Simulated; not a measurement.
# N2Sc2S2, PBE: a self-consistent calculation at fixed positions

Program: an electronic-structure code (development build), plane waves with its own PAW datasets. The cell is a known structure type with other elements put in, then strained and with its atoms displaced. It was generated, and needn't be a real material.

## Input

Lengths are in Å, energies in eV and positions fractional. Keys for the starting density, mixing and convergence are left out.

```yaml
crystal:
  lattice:
    - [3.763565, 0.036009, 0.047336]
    - [0.036009, 3.840242, -0.004875]
    - [0.080578, -0.008299, 6.178886]
  atoms:
    - { symbol: "N", position: [0.004378, 0.492291, 0.22447] }
    - { symbol: "N", position: [0.491219, 0.009371, 0.819673] }
    - { symbol: Sc, position: [0.010122, 0.995554, 0.02542] }
    - { symbol: Sc, position: [0.527653, 0.47944, 0.01393] }
    - { symbol: S, position: [0.974903, 0.5046, 0.642266] }
    - { symbol: S, position: [0.519409, 0.995803, 0.33273] }
kpoints:
  mp_grid: { grid: [5, 5, 3], shift: [0.0, 0.5, 0.0] }
magnetization:
  spin_polarized: false
scf:
  occupations: { method: fermi_dirac }
  lower_state_search: "off"
hamiltonian:
  pseudopotentials: { kind: paw }
  xc: pbe
basis:
  ecutwfc: 420
```

## Result

- Free energy: -6842.2846 eV per cell, -1140.3808 eV per atom (its zero depends on the PAW datasets)
- Energy extrapolated to zero smearing: -6842.1881 eV per cell
- Valence electrons: 44
- k-points at the start of the run: 38
- Spin: not polarised

Electrons near each atom are the smooth valence density's integral over a sphere (radii in Å: N 1.02, Sc 1.40, S 1.32). The spheres may overlap, only waves up to 11 Å⁻¹ are summed, and the values aren't ionic charges.

| Atom | Electrons |
|---|---|
| N 1 | 4.60 |
| N 2 | 4.61 |
| Sc 3 | 10.02 |
| Sc 4 | 10.01 |
| S 5 | 4.90 |
| S 6 | 5.09 |

Long-wave Fourier components of the smooth valence density, as its integral over the cell times exp(-iG·r), in electrons:

| h k l | d, Å | Re | Im |
|---|---|---|---|
| 0 0 1 | 6.177 | 15.7 | -3.10 |
| 0 1 0 | 3.840 | 0.14 | -1.01 |
| 1 0 0 | 3.762 | 0.01 | 1.45 |
| 0 1 -1 | 3.265 | 1.35 | -2.40 |
| 0 1 1 | 3.257 | 1.30 | 0.58 |
| 1 0 1 | 3.250 | -1.21 | -2.36 |
| 1 0 -1 | 3.177 | -1.35 | 2.81 |
| 0 0 2 | 3.089 | 5.13 | -2.00 |
| 1 1 0 | 2.713 | 1.26 | -0.58 |
| 1 -1 0 | 2.662 | 1.05 | -2.43 |
| 1 1 1 | 2.499 | 11.0 | -1.28 |
| 1 1 -1 | 2.469 | 10.4 | 0.51 |
| 1 -1 1 | 2.463 | 11.1 | -2.96 |
| 1 -1 -1 | 2.427 | 9.35 | -1.23 |

This state isn't known to be the ground state.
